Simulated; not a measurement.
# Ag2Ce, r2SCAN with spin-orbit coupling: a self-consistent calculation at fixed positions

Program: an electronic-structure code (development build), plane waves with its own PAW datasets. The cell is a known structure type with other elements put in, at an estimated volume. It was generated, and needn't be a real material.

## Input

Lengths are in Å, energies in eV and positions fractional. Keys for the starting density, mixing and convergence are left out.

```yaml
crystal:
  lattice:
    - [2.403284, 4.162609, 0.0]
    - [-2.403284, 4.162609, 0.0]
    - [0.0, 0.0, 3.469446]
  atoms:
    - { symbol: Ag, position: [0.3333, 0.3334, 0.46] }
    - { symbol: Ag, position: [0.6667, 0.6666, 0.54] }
    - { symbol: Ce, position: [0.0, 0.0, 0.0], spin: 1, spin_axis: [0.0, 0.0, 1.0] }
kpoints:
  mp_grid: { grid: [4, 4, 5], shift: [0.0, 0.0, 0.0] }
magnetization:
  noncollinear: true
  spin_orbit: true
scf:
  occupations: { method: gaussian, width: 0.0161 }
hamiltonian:
  pseudopotentials: { kind: paw_fr }
  xc: r2scan
basis:
  ecutwfc: 500
```

## Result

- Free energy: -21768.2285 eV per cell, -7256.0762 eV per atom (its zero depends on the PAW datasets)
- Energy extrapolated to zero smearing: -21768.2284 eV per cell
- Valence electrons: 50
- k-points at the start of the run: 27
- Spin: spinor wavefunctions
- Total spin moment of the cell: about (0.0, 0.0, 1.4) μB

Electrons near each atom are the smooth valence density's integral over a sphere (radii in Å: Ag 1.40, Ce 1.40). The spheres may overlap, only waves up to 11 Å⁻¹ are summed, and the values aren't ionic charges. The spin moments are the program's own, under a smooth weight round each atom that overlaps its neighbours', so an atom can show some of a neighbour's spin and they needn't add up to the total.

| Atom | Electrons | Spin moment (x, y, z), μB |
|---|---|---|
| Ag 1 | 18.16 | 0.00, 0.00, 0.02 |
| Ag 2 | 18.16 | 0.00, 0.00, 0.02 |
| Ce 3 | 9.31 | 0.00, 0.00, 1.01 |

Long-wave Fourier components of the smooth valence density, as its integral over the cell times exp(-iG·r), in electrons:

| h k l | d, Å | Re | Im |
|---|---|---|---|
| 0 1 0 | 4.163 | -8.23 | 0.00 |
| 1 1 0 | 4.163 | -8.22 | 0.00 |
| 1 0 0 | 4.163 | -8.22 | 0.00 |
| 0 0 1 | 3.469 | -21.3 | 0.00 |
| 0 1 1 | 2.665 | 9.81 | 0.00 |
| 0 1 -1 | 2.665 | 19.7 | 0.00 |
| 1 0 1 | 2.665 | 9.79 | 0.00 |
| 1 0 -1 | 2.665 | 19.7 | 0.00 |
| 1 1 1 | 2.665 | 19.7 | 0.00 |
| 1 1 -1 | 2.665 | 9.79 | 0.00 |
| 1 2 0 | 2.403 | 23.6 | 0.00 |
| 1 -1 0 | 2.403 | 23.6 | 0.00 |
| 2 1 0 | 2.403 | 23.6 | 0.00 |
| 0 2 0 | 2.081 | -6.91 | 0.00 |

This state isn't known to be the ground state. An open f shell has many self-consistent states, and a run often ends in a higher one.
